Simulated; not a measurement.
# Tm2Sb2, r2SCAN +U: a self-consistent calculation at fixed positions

Program: an electronic-structure code (development build), plane waves with its own PAW datasets. The cell is a known structure type with other elements put in, at an estimated volume. It was generated, and needn't be a real material.

## Input

Lengths are in Å, energies in eV and positions fractional. Keys for the starting density, mixing and convergence are left out.

```yaml
crystal:
  lattice:
    - [3.01501438, 3.01501438, 6.03002876]
    - [6.03002876, 3.01501438, 3.01501438]
    - [3.01501438, 6.03002876, 3.01501438]
  atoms:
    - { symbol: Tm, position: [0.25, 0.25, 0.25], spin: 2.0 }
    - { symbol: Tm, position: [0.75, 0.75, 0.75], spin: 2.0 }
    - { symbol: Sb, position: [0.0, 0.0, 0.0] }
    - { symbol: Sb, position: [0.5, 0.5, 0.5] }
kpoints:
  mp_grid: { grid: [5, 5, 5], shift: [0.5, 0.5, 0.5] }
magnetization:
  spin_polarized: true
scf:
  occupations: { method: fermi_dirac }
hamiltonian:
  pseudopotentials: { kind: paw }
  xc: r2scan
  hubbard:
    projectors: all-electron-ortho-atomic
    sites: [{ species: Tm, l: f, u_eff: 3.19 }]
basis:
  ecutwfc: 500
```

## Result

- Free energy: -38848.1347 eV per cell, -9712.0337 eV per atom (its zero depends on the PAW datasets)
- Energy extrapolated to zero smearing: -38848.0979 eV per cell
- Valence electrons: 76
- k-points at the start of the run: 63 (the crystal's symmetry wasn't imposed)
- Spin: collinear
- Total spin moment of the cell: about 3.8 μB

Electrons near each atom are the smooth valence density's integral over a sphere (radii in Å: Tm 1.40, Sb 1.40). The spheres may overlap, only waves up to 11 Å⁻¹ are summed, and the values aren't ionic charges. The spin moments are the program's own, from other spheres that don't overlap.

| Atom | Electrons | Spin moment, μB |
|---|---|---|
| Tm 1 | 20.72 | 1.90 |
| Tm 2 | 20.72 | 1.90 |
| Sb 3 | 13.40 | -0.01 |
| Sb 4 | 13.40 | -0.01 |

Long-wave Fourier components of the smooth valence density, as its integral over the cell times exp(-iG·r), in electrons:

| h k l | d, Å | Re | Im |
|---|---|---|---|
| 1 0 1 | 3.481 | -13.6 | 0.00 |
| 1 1 0 | 3.481 | -13.6 | 0.00 |
| 0 1 1 | 3.481 | -13.6 | 0.00 |
| 2 2 2 | 3.481 | -13.6 | 0.00 |
| 2 1 1 | 3.015 | 49.2 | 0.00 |
| 1 1 2 | 3.015 | 49.2 | 0.00 |
| 1 2 1 | 3.015 | 49.1 | 0.00 |
| 0 1 -1 | 2.132 | 36.9 | 0.00 |
| 1 0 -1 | 2.132 | 36.9 | 0.00 |
| 1 -1 0 | 2.132 | 36.9 | 0.00 |
| 3 2 3 | 2.132 | 36.9 | 0.00 |
| 3 3 2 | 2.132 | 36.9 | 0.00 |
| 2 3 3 | 2.132 | 36.9 | 0.00 |
| 3 1 2 | 1.818 | -10.6 | 0.00 |

This state isn't known to be the ground state. An open f shell has many self-consistent states, and a run often ends in a higher one.
